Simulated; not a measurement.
# Rh4Mn12N4C, a composed functional: a self-consistent calculation at fixed positions

Program: an electronic-structure code (development build), plane waves with its own PAW datasets. The cell is a crystal's, with a point defect. It was generated, and needn't be a real material.

## Input

Lengths are in Å, energies in eV and positions fractional. Keys for the starting density, mixing and convergence are left out.

```yaml
crystal:
  lattice:
    - [3.891191, 0.005555, -3.92201]
    - [0.00315, 7.779357, -0.00796]
    - [3.899304, -0.002405, 3.930123]
  atoms:
    - { symbol: Rh, position: [0.008166, 0.985084, 0.010723] }
    - { symbol: Rh, position: [0.983528, 0.503469, 0.012867] }
    - { symbol: Rh, position: [0.502792, 0.002574, 0.500759] }
    - { symbol: Rh, position: [0.512456, 0.501759, 0.487436] }
    - { symbol: Mn, position: [0.262876, 0.249318, 0.749017] }
    - { symbol: Mn, position: [0.251471, 0.743855, 0.773003] }
    - { symbol: Mn, position: [0.749751, 0.248106, 0.224262] }
    - { symbol: Mn, position: [0.763981, 0.754287, 0.227609] }
    - { symbol: Mn, position: [0.016767, 0.013414, 0.495967] }
    - { symbol: Mn, position: [0.988792, 0.506208, 0.504112] }
    - { symbol: Mn, position: [0.480579, 0.997929, 7.2e-05] }
    - { symbol: Mn, position: [0.485075, 0.50878, 0.992987] }
    - { symbol: Mn, position: [0.262701, 0.247569, 0.228436] }
    - { symbol: Mn, position: [0.25504, 0.747256, 0.240928] }
    - { symbol: Mn, position: [0.758159, 0.240329, 0.764988] }
    - { symbol: Mn, position: [0.753076, 0.735127, 0.754922] }
    - { symbol: "N", position: [0.987354, 0.232523, 0.485377] }
    - { symbol: "N", position: [0.982612, 0.748541, 0.506406] }
    - { symbol: "N", position: [0.491796, 0.254672, 0.034117] }
    - { symbol: "N", position: [0.493379, 0.754825, 0.002224] }
    - { symbol: C, position: [0.277904, 0.987687, 0.270342] }
kpoints:
  mp_grid: { grid: [3, 3, 3], shift: [0.0, 0.5, 0.5] }
magnetization:
  spin_polarized: false
scf:
  occupations: { method: fermi_dirac, width: 0.0107 }
  lower_state_search: "off"
hamiltonian:
  pseudopotentials: { kind: paw }
  xc: { exchange: { pbe: 0.4, b88: 0.6 }, correlation: pbe }
total_charge: 1
basis:
  ecutwfc: 420
```

## Result

- Free energy: -74292.8796 eV per cell, -3537.7562 eV per atom (its zero depends on the PAW datasets)
- Energy extrapolated to zero smearing: -74292.8733 eV per cell
- Valence electrons: 271
- k-points at the start of the run: 14
- Spin: not polarised

Electrons near each atom are the smooth valence density's integral over a sphere (radii in Å: Rh 1.40, Mn 1.40, N 1.02, C 1.06). The spheres may overlap, only waves up to 11 Å⁻¹ are summed, and the values aren't ionic charges.

| Atom | Electrons |
|---|---|
| Rh 1 | 16.39 |
| Rh 2 | 16.19 |
| Rh 3 | 16.63 |
| Rh 4 | 16.10 |
| Mn 5 | 14.67 |
| Mn 6 | 15.02 |
| Mn 7 | 15.28 |
| Mn 8 | 15.01 |
| Mn 9 | 15.59 |
| Mn 10 | 14.81 |
| Mn 11 | 15.42 |
| Mn 12 | 14.99 |
| Mn 13 | 15.62 |
| Mn 14 | 15.35 |
| Mn 15 | 14.68 |
| Mn 16 | 15.01 |
| N 17 | 5.13 |
| N 18 | 5.06 |
| N 19 | 5.37 |
| N 20 | 5.27 |
| C 21 | 4.53 |

Long-wave Fourier components of the smooth valence density, as its integral over the cell times exp(-iG·r), in electrons:

| h k l | d, Å | Re | Im |
|---|---|---|---|
| 0 1 0 | 7.779 | 3.59 | 2.33 |
| 0 0 1 | 5.536 | 9.51 | -6.99 |
| 1 0 0 | 5.525 | -1.21 | -4.04 |
| 0 1 -1 | 4.512 | 0.06 | 7.22 |
| 0 1 1 | 4.509 | -1.59 | -1.32 |
| 1 1 0 | 4.509 | 0.01 | -5.57 |
| 1 -1 0 | 4.500 | -0.36 | -10.4 |
| 1 0 -1 | 3.926 | -8.66 | -2.12 |
| 1 0 1 | 3.895 | -14.5 | -2.49 |
| 0 2 0 | 3.890 | -9.09 | -7.96 |
| 1 1 -1 | 3.508 | 2.90 | 3.11 |
| 1 -1 -1 | 3.502 | 1.50 | -0.05 |
| 1 1 1 | 3.484 | 0.93 | 1.16 |
| 1 -1 1 | 3.482 | -6.03 | -0.14 |

This state isn't known to be the ground state.
